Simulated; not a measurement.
# K2Al2Si2O8, PBEsol: a self-consistent calculation at fixed positions

Program: an electronic-structure code (development build), plane waves with its own PAW datasets. The cell is disordered. It was generated, and needn't be a real material.

## Input

Lengths are in Å, energies in eV and positions fractional. Keys for the starting density, mixing and convergence are left out.

```yaml
crystal:
  lattice:
    - [6.29827, -0.255433, 0.446696]
    - [-0.078652, 5.84184, -0.778504]
    - [-0.358479, 0.894124, 5.541906]
  atoms:
    - { symbol: K, position: [0.137769, 0.371112, 0.920835] }
    - { symbol: K, position: [0.320209, 0.023103, 0.434702] }
    - { symbol: Al, position: [0.633927, 0.78674, 0.091091] }
    - { symbol: Al, position: [0.781711, 0.139696, 0.612174] }
    - { symbol: Si, position: [0.234807, 0.521877, 0.416493] }
    - { symbol: Si, position: [0.611806, 0.455608, 0.384473] }
    - { symbol: O, position: [0.710398, 0.50546, 0.748238] }
    - { symbol: O, position: [0.99489, 0.797386, 0.04792] }
    - { symbol: O, position: [0.323512, 0.816673, 0.899651] }
    - { symbol: O, position: [0.472792, 0.093607, 0.972296] }
    - { symbol: O, position: [0.90556, 0.834764, 0.448699] }
    - { symbol: O, position: [0.918886, 0.093892, 0.253555] }
    - { symbol: O, position: [0.924377, 0.573596, 0.278465] }
    - { symbol: O, position: [0.83804, 0.79746, 0.768382] }
kpoints:
  mp_grid: { grid: [3, 3, 3], shift: [0.0, 0.5, 0.0] }
magnetization:
  spin_polarized: false
scf:
  occupations: { method: fermi_dirac }
  lower_state_search: "off"
hamiltonian:
  pseudopotentials: { kind: paw }
  xc: pbesol
basis:
  ecutwfc: 420
```

## Result

- Free energy: -9787.8458 eV per cell, -699.1318 eV per atom (its zero depends on the PAW datasets)
- Energy extrapolated to zero smearing: -9787.7337 eV per cell
- Valence electrons: 80
- k-points at the start of the run: 14
- Spin: not polarised

Electrons near each atom are the smooth valence density's integral over a sphere (radii in Å: K 1.40, Al 1.40, Si 1.40, O 0.95). The spheres may overlap, only waves up to 11 Å⁻¹ are summed, and the values aren't ionic charges.

| Atom | Electrons |
|---|---|
| K 1 | 7.90 |
| K 2 | 7.94 |
| Al 3 | 1.85 |
| Al 4 | 1.85 |
| Si 5 | 2.95 |
| Si 6 | 3.23 |
| O 7 | 5.39 |
| O 8 | 5.30 |
| O 9 | 5.32 |
| O 10 | 5.35 |
| O 11 | 5.36 |
| O 12 | 5.36 |
| O 13 | 5.44 |
| O 14 | 5.37 |

Long-wave Fourier components of the smooth valence density, as the integral over the cell of the density times exp(-iG·r), in electrons:

| h k l | d, Å | Re | Im |
|---|---|---|---|
| 1 0 0 | 6.307 | 12.3 | 2.42 |
| 0 1 0 | 5.880 | 5.41 | 10.3 |
| 0 0 1 | 5.623 | 5.05 | -1.48 |
| 1 -1 0 | 4.442 | 2.42 | -13.9 |
| 1 0 1 | 4.200 | -1.21 | -13.6 |
| 1 0 -1 | 4.194 | 0.83 | 2.58 |
| 1 1 0 | 4.172 | -10.4 | 2.53 |
| 0 1 1 | 4.122 | -3.54 | -4.67 |
| 0 1 -1 | 4.008 | 1.45 | 5.05 |
| 1 -1 -1 | 3.521 | -6.36 | 3.67 |
| 1 -1 1 | 3.452 | -6.58 | 5.90 |
| 1 1 1 | 3.385 | -0.93 | -0.37 |
| 1 1 -1 | 3.317 | -6.99 | 5.55 |
| 2 0 0 | 3.153 | 1.15 | 16.1 |

This state isn't known to be the ground state.
